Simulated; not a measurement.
# Y2Se6Ag2Ba2, r2SCAN with spin-orbit coupling: a self-consistent calculation at fixed positions

Program: an electronic-structure code (development build), plane waves with its own PAW datasets. The cell is strained, with displaced atoms. It was generated, and needn't be a real material.

## Input

Lengths are in Å, energies in eV and positions fractional. Keys for the starting density, mixing and convergence are left out.

```yaml
crystal:
  lattice:
    - [4.147842, 0.000158, -0.007822]
    - [2.07366, -6.945508, 0.017902]
    - [0.019626, 0.033072, -10.467732]
  atoms:
    - { symbol: "Y", position: [0.929801, 0.997071, 0.988798] }
    - { symbol: "Y", position: [0.981822, 0.994559, 0.497743] }
    - { symbol: Se, position: [0.629623, 0.755544, 0.949491] }
    - { symbol: Se, position: [0.306039, 0.286623, 0.465525] }
    - { symbol: Se, position: [0.363041, 0.302486, 0.046951] }
    - { symbol: Se, position: [0.617969, 0.744161, 0.55517] }
    - { symbol: Ag, position: [0.537466, 0.966072, 0.746286] }
    - { symbol: Ag, position: [0.486646, 0.082235, 0.243211] }
    - { symbol: Se, position: [0.083455, 0.854762, 0.240854] }
    - { symbol: Se, position: [0.94025, 0.175179, 0.766925] }
    - { symbol: Ba, position: [0.181066, 0.47716, 0.756711] }
    - { symbol: Ba, position: [0.752202, 0.52635, 0.243167] }
kpoints:
  mp_grid: { grid: [5, 3, 2], shift: [0.5, 0.0, 0.0] }
magnetization:
  noncollinear: true
  spin_orbit: true
scf:
  occupations: { method: fermi_dirac }
hamiltonian:
  pseudopotentials: { kind: paw_fr }
  xc: r2scan
total_charge: 1
basis:
  ecutwfc: 500
```

## Result

- Free energy: -67683.1253 eV per cell, -5640.2604 eV per atom (its zero depends on the PAW datasets)
- Energy extrapolated to zero smearing: -67683.0436 eV per cell
- Valence electrons: 175
- k-points at the start of the run: 16
- Spin: spinor wavefunctions, with every site's spin moment under 0.01 μB

Electrons near each atom are the smooth valence density's integral over a sphere (radii in Å: Y 1.40, Se 1.40, Ag 1.40, Ba 1.40). The spheres may overlap, only waves up to 11 Å⁻¹ are summed, and the values aren't ionic charges.

| Atom | Electrons |
|---|---|
| Y 1 | 8.98 |
| Y 2 | 8.77 |
| Se 3 | 15.24 |
| Se 4 | 15.05 |
| Se 5 | 15.10 |
| Se 6 | 15.16 |
| Ag 7 | 18.28 |
| Ag 8 | 18.15 |
| Se 9 | 15.23 |
| Se 10 | 15.37 |
| Ba 11 | 7.42 |
| Ba 12 | 7.35 |

Long-wave Fourier components of the smooth valence density, as its integral over the cell times exp(-iG·r), in electrons:

| h k l | d, Å | Re | Im |
|---|---|---|---|
| 0 0 1 | 10.467 | 3.47 | 2.78 |
| 0 1 0 | 6.946 | 42.6 | -4.61 |
| 0 1 -1 | 5.804 | 2.53 | -2.47 |
| 0 1 1 | 5.771 | -1.39 | 1.53 |
| 0 0 2 | 5.234 | -10.7 | -2.00 |
| 0 1 -2 | 4.193 | -25.4 | 2.97 |
| 0 1 2 | 4.167 | -20.7 | 5.79 |
| 1 0 0 | 3.974 | -22.1 | 0.97 |
| 1 1 0 | 3.974 | -32.9 | 6.16 |
| 1 0 1 | 3.722 | -19.2 | 6.04 |
| 1 1 1 | 3.718 | 23.5 | -0.33 |
| 1 1 -1 | 3.713 | -16.5 | 12.8 |
| 1 0 -1 | 3.709 | 15.3 | 4.30 |
| 0 0 3 | 3.489 | -8.90 | 4.96 |

This state isn't known to be the ground state.
